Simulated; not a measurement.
# Pb2Sr2, HSE06: a self-consistent calculation at fixed positions

Program: an electronic-structure code (development build), plane waves with its own PAW datasets. The cell is strained, with displaced atoms. It was generated, and needn't be a real material.

## Input

Lengths are in Å, energies in eV and positions fractional. Keys for the starting density, mixing and convergence are left out.

```yaml
crystal:
  lattice:
    - [5.119848, 0.05113, 0.058917]
    - [2.497616, -5.962265, 0.145325]
    - [-0.054572, 0.08807, -4.738421]
  atoms:
    - { symbol: Pb, position: [0.448989, 0.183869, 0.738574] }
    - { symbol: Pb, position: [0.625126, 0.847347, 0.259882] }
    - { symbol: Sr, position: [0.186461, 0.697381, 0.728387] }
    - { symbol: Sr, position: [0.879465, 0.308699, 0.264351] }
kpoints:
  mp_grid: { grid: [2, 2, 2], shift: [0, 0, 0] }
magnetization:
  spin_polarized: false
scf:
  occupations: { method: fermi_dirac }
hamiltonian:
  pseudopotentials: { kind: paw }
  xc: hse06
basis:
  ecutwfc: 420
```

## Result

The hybrid ran on the mesh above. Its free energy and density were then corrected to a 4×3×4 mesh, by adding the change that a PBE run showed between the two meshes.

- Free energy: -30915.7654 eV per cell, -7728.9414 eV per atom (its zero depends on the PAW datasets)
- Valence electrons: 48
- k-points at the start of the run: 8
- Spin: not polarised

Electrons near each atom are the smooth valence density's integral over a sphere (radii in Å: Pb 1.40, Sr 1.40). The spheres may overlap, only waves up to 11 Å⁻¹ are summed, and the values aren't ionic charges.

| Atom | Electrons |
|---|---|
| Pb 1 | 12.14 |
| Pb 2 | 12.12 |
| Sr 3 | 8.00 |
| Sr 4 | 8.00 |

Long-wave Fourier components of the smooth valence density, as its integral over the cell times exp(-iG·r), in electrons:

| h k l | d, Å | Re | Im |
|---|---|---|---|
| 0 1 0 | 5.984 | 6.20 | -1.04 |
| 1 0 0 | 4.742 | -10.0 | 2.58 |
| 0 0 1 | 4.735 | -2.97 | -0.04 |
| 1 1 0 | 4.670 | -9.84 | 4.25 |
| 0 1 -1 | 3.784 | -5.51 | 1.27 |
| 0 1 1 | 3.646 | 5.14 | -1.46 |
| 1 1 -1 | 3.387 | 16.2 | -4.93 |
| 1 0 -1 | 3.362 | -16.6 | 3.94 |
| 1 0 1 | 3.339 | 17.1 | -3.61 |
| 1 1 1 | 3.266 | -15.2 | 4.00 |
| 1 -1 0 | 3.179 | -8.65 | 1.69 |
| 1 2 0 | 3.115 | -9.10 | 2.31 |
| 0 2 0 | 2.992 | -14.8 | 1.82 |
| 1 -1 1 | 2.659 | 15.5 | -2.12 |

This state isn't known to be the ground state.
